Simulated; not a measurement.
# Mn3Ni3As3, a composed functional: a self-consistent calculation at fixed positions

Program: an electronic-structure code (development build), plane waves with its own PAW datasets. The cell is a known structure type with other elements put in, at an estimated volume. It was generated, and needn't be a real material.

## Input

Lengths are in Å, energies in eV and positions fractional. Keys for the starting density, mixing and convergence are left out.

```yaml
crystal:
  lattice:
    - [6.298002, 0.0, 0.0]
    - [-3.149001, 5.454233, 0.0]
    - [0.0, 0.0, 3.608574]
  atoms:
    - { symbol: Mn, position: [0.58, 0.0, 0.5] }
    - { symbol: Mn, position: [0.42, 0.42, 0.5] }
    - { symbol: Mn, position: [0.0, 0.58, 0.5] }
    - { symbol: Ni, position: [0.255, 0.0, 0.0] }
    - { symbol: Ni, position: [0.745, 0.745, 0.0] }
    - { symbol: Ni, position: [0.0, 0.255, 0.0] }
    - { symbol: As, position: [0.0, 0.0, 0.5] }
    - { symbol: As, position: [0.3333, 0.6667, 0.0] }
    - { symbol: As, position: [0.6667, 0.3333, 0.0] }
kpoints:
  mp_grid: { grid: [4, 4, 5], shift: [0.0, 0.0, 0.0] }
magnetization:
  spin_polarized: false
scf:
  occupations: { method: methfessel_paxton, width: 0.064 }
  lower_state_search: "off"
hamiltonian:
  pseudopotentials: { kind: paw }
  xc:
    exchange: { pbe: { weight: 1.0, kappa: 0.635, mu: 0.2121 } }
    correlation: pbesol
basis:
  ecutwfc: 420
```

## Result

- Free energy: -43780.9262 eV per cell, -4864.5474 eV per atom (its zero depends on the PAW datasets)
- Energy extrapolated to zero smearing: -43780.9276 eV per cell
- Valence electrons: 144
- k-points at the start of the run: 21
- Spin: not polarised

Electrons near each atom are the smooth valence density's integral over a sphere (radii in Å: Mn 1.40, Ni 1.38, As 1.40). The spheres may overlap, only waves up to 11 Å⁻¹ are summed, and the values aren't ionic charges.

| Atom | Electrons |
|---|---|
| Mn 1 | 14.41 |
| Mn 2 | 14.41 |
| Mn 3 | 14.41 |
| Ni 4 | 17.88 |
| Ni 5 | 17.88 |
| Ni 6 | 17.88 |
| As 7 | 14.41 |
| As 8 | 14.41 |
| As 9 | 14.41 |

Long-wave Fourier components of the smooth valence density, as its integral over the cell times exp(-iG·r), in electrons:

| h k l | d, Å | Re | Im |
|---|---|---|---|
| 0 1 0 | 5.454 | 5.40 | 0.00 |
| 1 0 0 | 5.454 | 5.40 | 0.00 |
| 1 -1 0 | 5.454 | 5.38 | 0.00 |
| 0 0 1 | 3.609 | 20.8 | 0.00 |
| 1 1 0 | 3.149 | 3.14 | -9.39 |
| 1 -2 0 | 3.149 | 3.14 | -9.39 |
| 2 -1 0 | 3.149 | 3.14 | 9.39 |
| 0 1 1 | 3.010 | 0.52 | 0.00 |
| 0 1 -1 | 3.010 | 0.52 | 0.00 |
| 1 0 1 | 3.010 | 0.52 | 0.00 |
| 1 0 -1 | 3.010 | 0.52 | 0.00 |
| 1 -1 1 | 3.010 | 0.51 | 0.00 |
| 1 -1 -1 | 3.010 | 0.51 | 0.00 |
| 0 2 0 | 2.727 | 7.32 | 0.00 |

This state isn't known to be the ground state.
